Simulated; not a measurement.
# NiSi2Cl6, PBE: a self-consistent calculation at fixed positions

Program: an electronic-structure code (development build), plane waves with its own PAW datasets. The cell is a known structure type with other elements put in, at an estimated volume. It was generated, and needn't be a real material.

## Input

Lengths are in Å, energies in eV and positions fractional. Keys for the starting density, mixing and convergence are left out.

```yaml
crystal:
  lattice:
    - [6.445813, 0.0, 0.0]
    - [-3.222907, 5.582243, 0.0]
    - [-3.222907, 1.860748, 5.468836]
  atoms:
    - { symbol: Ni, position: [0.5, 0.5, 0.5001] }
    - { symbol: Si, position: [0.7657, 0.2343, 0.297] }
    - { symbol: Si, position: [0.2343, 0.7657, 0.703] }
    - { symbol: Cl, position: [0.37217, 0.26833, 0.25641] }
    - { symbol: Cl, position: [0.73167, 0.84743, 0.25641] }
    - { symbol: Cl, position: [0.15257, 0.62783, 0.25641] }
    - { symbol: Cl, position: [0.62783, 0.73167, 0.74359] }
    - { symbol: Cl, position: [0.26833, 0.15257, 0.74359] }
    - { symbol: Cl, position: [0.84743, 0.37217, 0.74359] }
kpoints:
  mp_grid: { grid: [4, 4, 4], shift: [0.0, 0.0, 0.5] }
magnetization:
  spin_polarized: false
scf:
  occupations: { method: fermi_dirac }
  lower_state_search: "off"
hamiltonian:
  pseudopotentials: { kind: paw }
  xc: pbe
basis:
  ecutwfc: 420
```

## Result

- Free energy: -13590.7860 eV per cell, -1510.0873 eV per atom (its zero depends on the PAW datasets)
- Energy extrapolated to zero smearing: -13590.6582 eV per cell
- Valence electrons: 68
- k-points at the start of the run: 32
- Spin: not polarised

Electrons near each atom are the smooth valence density's integral over a sphere (radii in Å: Ni 1.38, Si 1.40, Cl 1.28). The spheres may overlap, only waves up to 11 Å⁻¹ are summed, and the values aren't ionic charges.

| Atom | Electrons |
|---|---|
| Ni 1 | 17.77 |
| Si 2 | 2.61 |
| Si 3 | 2.61 |
| Cl 4 | 6.21 |
| Cl 5 | 6.21 |
| Cl 6 | 6.21 |
| Cl 7 | 6.21 |
| Cl 8 | 6.21 |
| Cl 9 | 6.21 |

Long-wave Fourier components of the smooth valence density, as its integral over the cell times exp(-iG·r), in electrons:

| h k l | d, Å | Re | Im |
|---|---|---|---|
| 0 0 1 | 5.469 | -19.1 | 0.01 |
| 0 1 0 | 5.285 | -18.3 | 0.00 |
| 1 -1 -1 | 5.285 | -18.3 | -0.01 |
| 1 0 0 | 5.285 | -18.3 | 0.00 |
| 0 1 1 | 4.615 | 17.4 | -0.01 |
| 1 -1 0 | 4.615 | 17.4 | 0.00 |
| 1 0 -1 | 4.615 | 17.4 | 0.01 |
| 0 1 -1 | 3.305 | 12.0 | 0.01 |
| 1 -1 -2 | 3.305 | 12.0 | 0.02 |
| 1 0 1 | 3.305 | 12.0 | -0.01 |
| 1 -2 -1 | 3.223 | 5.95 | 0.01 |
| 1 1 0 | 3.223 | 5.95 | 0.00 |
| 2 -1 -1 | 3.223 | 5.95 | 0.01 |
| 0 1 2 | 2.829 | -11.1 | 0.02 |

This state isn't known to be the ground state.
